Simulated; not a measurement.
# Mn2As2Zn, LDA +U with spin-orbit coupling: a self-consistent calculation at fixed positions

Program: an electronic-structure code (development build), plane waves with its own PAW datasets. The cell is strained, with displaced atoms. It was generated, and needn't be a real material.

## Input

Lengths are in Å, energies in eV and positions fractional. Keys for the starting density, mixing and convergence are left out.

```yaml
crystal:
  lattice:
    - [4.194453, -0.000367, -0.00213]
    - [-2.097545, 3.627341, -0.001454]
    - [-0.003415, -0.004663, 6.694855]
  atoms:
    - { symbol: Mn, position: [0.335342, 0.667164, 0.368085], spin: 4.5, spin_axis: [-0.00051, -0.0007, 1.0] }
    - { symbol: Mn, position: [0.659761, 0.338576, 0.637463], spin: 4.5, spin_axis: [-0.00051, -0.0007, 1.0] }
    - { symbol: As, position: [0.33652, 0.665933, 0.773187] }
    - { symbol: As, position: [0.67827, 0.324695, 0.228952] }
    - { symbol: Zn, position: [0.010272, 0.00049, 0.002324] }
kpoints:
  mp_grid: { grid: [5, 5, 3], shift: [0.0, 0.5, 0.0] }
magnetization:
  noncollinear: true
  spin_orbit: true
scf:
  occupations: { method: fermi_dirac }
hamiltonian:
  pseudopotentials: { kind: paw_fr }
  xc: lda
  hubbard:
    projectors: all-electron-ortho-atomic
    sites: [{ species: Mn, l: d, u_eff: 4.43 }]
basis:
  ecutwfc: 420
```

## Result

- Free energy: -20471.9508 eV per cell, -4094.3902 eV per atom (its zero depends on the PAW datasets)
- Energy extrapolated to zero smearing: -20471.9354 eV per cell
- Valence electrons: 72
- k-points at the start of the run: 75
- Spin: spinor wavefunctions
- Total spin moment of the cell: about (0.0, 0.0, 0.0) μB

Electrons near each atom are the smooth valence density's integral over a sphere (radii in Å: Mn 1.40, As 1.40, Zn 1.40). The spheres may overlap, only waves up to 11 Å⁻¹ are summed, and the values aren't ionic charges. The spin moments are the program's own, under a smooth weight round each atom that overlaps its neighbours', so an atom can show some of a neighbour's spin and they needn't add up to the total.

| Atom | Electrons | Spin moment (x, y, z), μB |
|---|---|---|
| Mn 1 | 14.02 | -0.01, 0.05, -4.10 |
| Mn 2 | 14.02 | 0.01, -0.03, 4.10 |
| As 3 | 14.17 | 0.00, 0.00, 0.04 |
| As 4 | 14.16 | 0.00, 0.00, -0.03 |
| Zn 5 | 10.94 | 0.00, 0.00, 0.00 |

Eigenvalues of the Hubbard occupation matrices (spin and orbital together):

- Mn 1 3d: 0.05 0.06 0.08 0.09 0.10 0.98 0.99 0.99 0.99 0.99
- Mn 2 3d: 0.05 0.06 0.08 0.09 0.10 0.98 0.99 0.99 0.99 0.99

Long-wave Fourier components of the smooth valence density, as its integral over the cell times exp(-iG·r), in electrons:

| h k l | d, Å | Re | Im |
|---|---|---|---|
| 0 0 1 | 6.695 | -3.34 | 0.13 |
| 1 -1 0 | 3.631 | -13.6 | 0.02 |
| 1 0 0 | 3.631 | -13.5 | -0.28 |
| 0 1 0 | 3.627 | -13.2 | -0.14 |
| 0 0 2 | 3.347 | -14.5 | 0.11 |
| 1 0 -1 | 3.194 | 9.97 | 1.04 |
| 1 -1 -1 | 3.192 | 16.9 | -1.91 |
| 1 -1 1 | 3.192 | 10.3 | 1.25 |
| 0 1 -1 | 3.191 | 19.1 | 0.72 |
| 1 0 1 | 3.190 | 19.4 | -1.58 |
| 0 1 1 | 3.187 | 9.93 | -1.35 |
| 1 0 -2 | 2.463 | -2.83 | -1.10 |
| 0 1 -2 | 2.462 | 36.0 | 0.98 |
| 1 -1 -2 | 2.462 | 37.2 | 0.11 |

This state isn't known to be the ground state.
